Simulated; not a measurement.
# CeInPd2, a composed functional: a self-consistent calculation at fixed positions

Program: an electronic-structure code (development build), plane waves with its own PAW datasets. The cell is a known structure type with other elements put in, at an estimated volume. It was generated, and needn't be a real material.

## Input

Lengths are in Å, energies in eV and positions fractional. Keys for the starting density, mixing and convergence are left out.

```yaml
crystal:
  lattice:
    - [0.0, 3.40821, 3.40821]
    - [3.40821, 0.0, 3.40821]
    - [3.40821, 3.40821, 0.0]
  atoms:
    - { symbol: Ce, position: [0.5, 0.5, 0.5] }
    - { symbol: In, position: [0.0, 0.0, 0.0] }
    - { symbol: Pd, position: [0.25, 0.25, 0.25] }
    - { symbol: Pd, position: [0.75, 0.75, 0.75] }
kpoints:
  mp_grid: { grid: [3, 3, 3], shift: [0, 0, 0] }
magnetization:
  spin_polarized: false
scf:
  occupations: { method: cold, width: 0.1998 }
hamiltonian:
  pseudopotentials: { kind: paw }
  xc: { preset: r2scan0, exx: 0.061 }
basis:
  ecutwfc: 500
```

## Result

The hybrid ran on the mesh above. Its free energy and density were then corrected to a 5×5×5 mesh, by adding the change that an r2SCAN run showed between the two meshes.

- Free energy: -26174.6898 eV per cell, -6543.6724 eV per atom (its zero depends on the PAW datasets)
- Valence electrons: 61
- k-points at the start of the run: 4
- Spin: not polarised

Electrons near each atom are the smooth valence density's integral over a sphere (radii in Å: Ce 1.40, In 1.40, Pd 1.40). The spheres may overlap, only waves up to 11 Å⁻¹ are summed, and the values aren't ionic charges.

| Atom | Electrons |
|---|---|
| Ce 1 | 9.37 |
| In 2 | 11.54 |
| Pd 3 | 17.38 |
| Pd 4 | 17.38 |

Long-wave Fourier components of the smooth valence density, as the integral over the cell of the density times exp(-iG·r), in electrons:

| h k l | d, Å | Re | Im |
|---|---|---|---|
| 0 0 1 | 3.936 | 2.67 | 0.00 |
| 0 1 0 | 3.936 | 2.67 | 0.00 |
| 1 0 0 | 3.936 | 2.67 | 0.00 |
| 1 1 1 | 3.936 | 2.67 | 0.00 |
| 0 1 1 | 3.408 | -11.8 | 0.00 |
| 1 0 1 | 3.408 | -11.8 | 0.00 |
| 1 1 0 | 3.408 | -11.8 | 0.00 |
| 0 1 -1 | 2.410 | 27.7 | 0.00 |
| 1 0 -1 | 2.410 | 27.7 | 0.00 |
| 1 1 2 | 2.410 | 27.7 | 0.00 |
| 1 2 1 | 2.410 | 27.7 | 0.00 |
| 1 -1 0 | 2.410 | 27.7 | 0.00 |
| 2 1 1 | 2.410 | 27.7 | 0.00 |
| 0 1 2 | 2.055 | 3.31 | 0.00 |

This state isn't known to be the ground state. Spin polarisation was switched off, and a magnetic state may lie much lower.
